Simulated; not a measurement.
# Al3Er2Sn2, PBE: a self-consistent calculation at fixed positions

Program: an electronic-structure code (development build), plane waves with its own PAW datasets. The cell is a known structure type with other elements put in, at an estimated volume. It was generated, and needn't be a real material.

## Input

Lengths are in Å, energies in eV and positions fractional. Keys for the starting density, mixing and convergence are left out.

```yaml
crystal:
  lattice:
    - [0.0, 4.197228, 0.0]
    - [5.268065, -2.098614, 0.0]
    - [1.270571, 0.0, -6.744967]
  atoms:
    - { symbol: Al, position: [0.3052, 0.6104, 0.8659] }
    - { symbol: Al, position: [0.6948, 0.3896, 0.1341] }
    - { symbol: Er, position: [0.61937, 0.23874, 0.67742] }
    - { symbol: Er, position: [0.38063, 0.76126, 0.32258] }
    - { symbol: Sn, position: [0.0936, 0.1872, 0.3617] }
    - { symbol: Sn, position: [0.9064, 0.8128, 0.6383] }
    - { symbol: Al, position: [0.0, 0.0, 0.0] }
kpoints:
  mp_grid: { grid: [5, 4, 3], shift: [0.0, 0.5, 0.5] }
magnetization:
  spin_polarized: false
scf:
  occupations: { method: fermi_dirac }
  lower_state_search: "off"
hamiltonian:
  pseudopotentials: { kind: paw }
  xc: pbe
basis:
  ecutwfc: 420
```

## Result

- Free energy: -37834.5353 eV per cell, -5404.9336 eV per atom (its zero depends on the PAW datasets)
- Energy extrapolated to zero smearing: -37833.9783 eV per cell
- Valence electrons: 81
- k-points at the start of the run: 30
- Spin: not polarised

Electrons near each atom are the smooth valence density's integral over a sphere (radii in Å: Al 1.40, Er 1.40, Sn 1.40). The spheres may overlap, only waves up to 11 Å⁻¹ are summed, and the values aren't ionic charges.

| Atom | Electrons |
|---|---|
| Al 1 | 2.01 |
| Al 2 | 2.01 |
| Er 3 | 20.10 |
| Er 4 | 20.10 |
| Sn 5 | 12.69 |
| Sn 6 | 12.69 |
| Al 7 | 1.97 |

Long-wave Fourier components of the smooth valence density, as its integral over the cell times exp(-iG·r), in electrons:

| h k l | d, Å | Re | Im |
|---|---|---|---|
| 0 0 1 | 6.745 | -28.3 | 0.00 |
| 0 1 0 | 5.177 | 10.4 | 0.00 |
| 0 1 1 | 4.532 | 9.03 | 0.00 |
| 1 0 0 | 3.890 | -7.74 | 0.00 |
| 1 -1 0 | 3.890 | -7.73 | 0.00 |
| 0 1 -1 | 3.783 | -20.9 | 0.00 |
| 1 0 1 | 3.476 | -25.2 | 0.00 |
| 1 -1 -1 | 3.476 | -25.2 | 0.00 |
| 0 0 2 | 3.373 | -21.5 | 0.00 |
| 1 0 -1 | 3.273 | 26.0 | 0.00 |
| 1 -1 1 | 3.273 | 26.0 | 0.00 |
| 0 1 2 | 3.100 | -10.5 | 0.00 |
| 1 1 0 | 2.666 | 14.5 | 0.00 |
| 1 -2 0 | 2.666 | 14.5 | 0.00 |

This state isn't known to be the ground state.
